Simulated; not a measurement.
# Ti2Ge2Dy2, PBE +U: a self-consistent calculation at fixed positions

Program: an electronic-structure code (development build), plane waves with its own PAW datasets. The cell is strained, with displaced atoms. It was generated, and needn't be a real material.

## Input

Lengths are in Å, energies in eV and positions fractional. Keys for the starting density, mixing and convergence are left out.

```yaml
crystal:
  lattice:
    - [3.988697, 0.120228, -0.056818]
    - [0.120228, 4.07683, 0.064943]
    - [-0.10713, 0.122449, 7.471262]
  atoms:
    - { symbol: Ti, position: [0.74221, 0.251242, 0.955571] }
    - { symbol: Ti, position: [0.285588, 0.744391, 0.986477] }
    - { symbol: Ge, position: [0.252981, 0.235058, 0.257495] }
    - { symbol: Ge, position: [0.712135, 0.815862, 0.761788] }
    - { symbol: Dy, position: [0.27832, 0.252529, 0.635333] }
    - { symbol: Dy, position: [0.785821, 0.668984, 0.324326] }
kpoints:
  mp_grid: { grid: [5, 5, 3], shift: [0.5, 0.0, 0.5] }
magnetization:
  spin_polarized: true
scf:
  occupations: { method: fermi_dirac, width: 0.0355 }
hamiltonian:
  pseudopotentials: { kind: paw }
  xc: pbe
  hubbard:
    projectors: all-electron-ortho-atomic
    sites:
      - { species: Dy, l: f, u: 4.06, j: 0.95 }
      - { species: Ti, l: d, u: 5.11, j: 0.61 }
basis:
  ecutwfc: 420
```

## Result

- Free energy: -34794.8232 eV per cell, -5799.1372 eV per atom (its zero depends on the PAW datasets)
- Energy extrapolated to zero smearing: -34794.8049 eV per cell
- Valence electrons: 92
- k-points at the start of the run: 38
- Spin: collinear
- Total spin moment of the cell: about 13.3 μB

Electrons near each atom are the smooth valence density's integral over a sphere (radii in Å: Ti 1.40, Ge 1.40, Dy 1.40). The spheres may overlap, only waves up to 11 Å⁻¹ are summed, and the values aren't ionic charges. The spin moments are the program's own, from other spheres that don't overlap.

| Atom | Electrons | Spin moment, μB |
|---|---|---|
| Ti 1 | 11.07 | 1.36 |
| Ti 2 | 10.96 | 1.42 |
| Ge 3 | 13.24 | -0.07 |
| Ge 4 | 13.52 | -0.07 |
| Dy 5 | 18.11 | 4.29 |
| Dy 6 | 18.04 | 4.44 |

Long-wave Fourier components of the smooth valence density, as its integral over the cell times exp(-iG·r), in electrons:

| h k l | d, Å | Re | Im |
|---|---|---|---|
| 0 0 1 | 7.466 | 1.41 | 1.31 |
| 0 1 0 | 4.070 | -2.36 | -2.89 |
| 1 0 0 | 3.982 | -4.63 | -0.26 |
| 0 0 2 | 3.733 | -16.8 | 5.91 |
| 0 1 1 | 3.625 | 6.11 | 14.8 |
| 1 0 -1 | 3.558 | -2.29 | 11.6 |
| 0 1 -1 | 3.524 | 0.31 | -3.96 |
| 1 0 1 | 3.470 | -2.04 | -3.10 |
| 1 1 0 | 2.936 | -29.1 | -1.14 |
| 0 1 2 | 2.798 | -19.7 | -6.87 |
| 1 0 -2 | 2.765 | 23.2 | -9.28 |
| 1 -1 0 | 2.764 | 23.7 | -3.87 |
| 1 1 1 | 2.734 | 18.7 | 3.06 |
| 1 1 -1 | 2.730 | 32.6 | -4.78 |

This state isn't known to be the ground state. An open f shell has many self-consistent states, and a run often ends in a higher one.
